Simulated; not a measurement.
# N2Ba4H2, PBE: a self-consistent calculation at fixed positions

Program: an electronic-structure code (development build), plane waves with its own PAW datasets. The cell is strained, with displaced atoms. It was generated, and needn't be a real material.

## Input

Lengths are in Å, energies in eV and positions fractional. Keys for the starting density, mixing and convergence are left out.

```yaml
crystal:
  lattice:
    - [6.337008, 3.472313, -0.086153]
    - [-2.069946, 3.398892, -0.113092]
    - [2.13519, 0.949065, 6.903936]
  atoms:
    - { symbol: "N", position: [0.009095, 0.518156, 0.476225] }
    - { symbol: "N", position: [0.478482, 0.039595, 0.513155] }
    - { symbol: Ba, position: [0.275132, 0.524743, 0.731124] }
    - { symbol: Ba, position: [0.734737, 0.985282, 0.705581] }
    - { symbol: Ba, position: [0.266425, 0.975285, 0.263436] }
    - { symbol: Ba, position: [0.738968, 0.470016, 0.292004] }
    - { symbol: H, position: [0.016408, 0.989217, 0.976662] }
    - { symbol: H, position: [0.500636, 0.522137, 0.991833] }
kpoints:
  mp_grid: { grid: [3, 5, 3], shift: [0.5, 0.0, 0.5] }
magnetization:
  spin_polarized: false
scf:
  occupations: { method: fermi_dirac }
  lower_state_search: "off"
hamiltonian:
  pseudopotentials: { kind: paw }
  xc: pbe
basis:
  ecutwfc: 420
```

## Result

- Free energy: -24601.3698 eV per cell, -3075.1712 eV per atom (its zero depends on the PAW datasets)
- Energy extrapolated to zero smearing: -24601.3682 eV per cell
- Valence electrons: 52
- k-points at the start of the run: 23
- Spin: not polarised

Electrons near each atom are the smooth valence density's integral over a sphere (radii in Å: N 1.02, Ba 1.40, H 0.66). The spheres may overlap, only waves up to 11 Å⁻¹ are summed, and the values aren't ionic charges.

| Atom | Electrons |
|---|---|
| N 1 | 4.56 |
| N 2 | 4.67 |
| Ba 3 | 7.42 |
| Ba 4 | 7.42 |
| Ba 5 | 7.41 |
| Ba 6 | 7.43 |
| H 7 | 0.59 |
| H 8 | 0.61 |

Long-wave Fourier components of the smooth valence density, as its integral over the cell times exp(-iG·r), in electrons:

| h k l | d, Å | Re | Im |
|---|---|---|---|
| 0 0 1 | 6.923 | -13.7 | -0.19 |
| 1 0 0 | 6.872 | -3.23 | -1.01 |
| 1 0 1 | 5.855 | 0.51 | -3.17 |
| 1 0 -1 | 4.268 | 0.41 | 0.27 |
| 0 1 0 | 3.971 | -0.01 | 0.74 |
| 1 0 2 | 3.560 | 1.45 | 2.43 |
| 2 0 1 | 3.539 | -3.22 | -0.59 |
| 0 1 -1 | 3.532 | 1.19 | -0.03 |
| 1 -1 0 | 3.477 | -7.57 | -1.65 |
| 0 0 2 | 3.461 | -6.51 | 0.46 |
| 2 0 0 | 3.436 | -7.20 | 1.23 |
| 1 1 0 | 3.400 | -4.21 | 0.84 |
| 1 -1 1 | 3.399 | -6.82 | 3.47 |
| 0 1 1 | 3.363 | -0.93 | 1.43 |

This state isn't known to be the ground state.
